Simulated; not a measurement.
# SrFe2As2, r2SCAN: a self-consistent calculation at fixed positions

Program: an electronic-structure code (development build), plane waves with its own PAW datasets. The cell is strained, with displaced atoms. It was generated, and needn't be a real material.

## Input

Lengths are in Å, energies in eV and positions fractional. Keys for the starting density, mixing and convergence are left out.

```yaml
crystal:
  lattice:
    - [-2.756962, 2.775843, 0.011124]
    - [-0.026785, 2.773555, 6.271298]
    - [2.808675, 2.828126, -0.036637]
  atoms:
    - { symbol: Sr, position: [0.004005, 0.007572, 0.010118] }
    - { symbol: Fe, position: [0.71683, 0.51332, 0.254102] }
    - { symbol: Fe, position: [0.26292, 0.487484, 0.754741] }
    - { symbol: As, position: [0.622723, 0.728908, 0.622541] }
    - { symbol: As, position: [0.339478, 0.265467, 0.374535] }
kpoints:
  mp_grid: { grid: [5, 3, 5], shift: [0.5, 0.5, 0.0] }
magnetization:
  spin_polarized: false
scf:
  occupations: { method: fermi_dirac }
  lower_state_search: "off"
hamiltonian:
  pseudopotentials: { kind: paw }
  xc: r2scan
basis:
  ecutwfc: 500
```

## Result

- Free energy: -22257.1856 eV per cell, -4451.4371 eV per atom (its zero depends on the PAW datasets)
- Energy extrapolated to zero smearing: -22257.0913 eV per cell
- Valence electrons: 72
- k-points at the start of the run: 38
- Spin: not polarised

Electrons near each atom are the smooth valence density's integral over a sphere (radii in Å: Sr 1.40, Fe 1.40, As 1.40). The spheres may overlap, only waves up to 11 Å⁻¹ are summed, and the values aren't ionic charges.

| Atom | Electrons |
|---|---|
| Sr 1 | 8.04 |
| Fe 2 | 15.73 |
| Fe 3 | 15.71 |
| As 4 | 14.31 |
| As 5 | 14.29 |

Long-wave Fourier components of the smooth valence density, as its integral over the cell times exp(-iG·r), in electrons:

| h k l | d, Å | Re | Im |
|---|---|---|---|
| 0 1 0 | 6.283 | -24.5 | -0.37 |
| 0 0 1 | 3.819 | -10.5 | -0.53 |
| 0 1 1 | 3.779 | -6.35 | -1.10 |
| 1 1 0 | 3.741 | -8.50 | -2.52 |
| 1 0 0 | 3.729 | -12.2 | -2.11 |
| 0 2 0 | 3.142 | 7.68 | -1.30 |
| 0 1 -1 | 2.914 | 17.9 | 0.16 |
| 1 2 0 | 2.867 | 19.9 | 1.86 |
| 0 2 1 | 2.861 | 17.2 | 0.18 |
| 1 -1 0 | 2.851 | 25.6 | 2.07 |
| 1 1 1 | 2.801 | 1.34 | 1.51 |
| 1 0 -1 | 2.782 | 1.57 | 0.27 |
| 1 0 1 | 2.567 | 22.5 | 0.17 |
| 1 1 -1 | 2.560 | 24.3 | 1.80 |

This state isn't known to be the ground state.
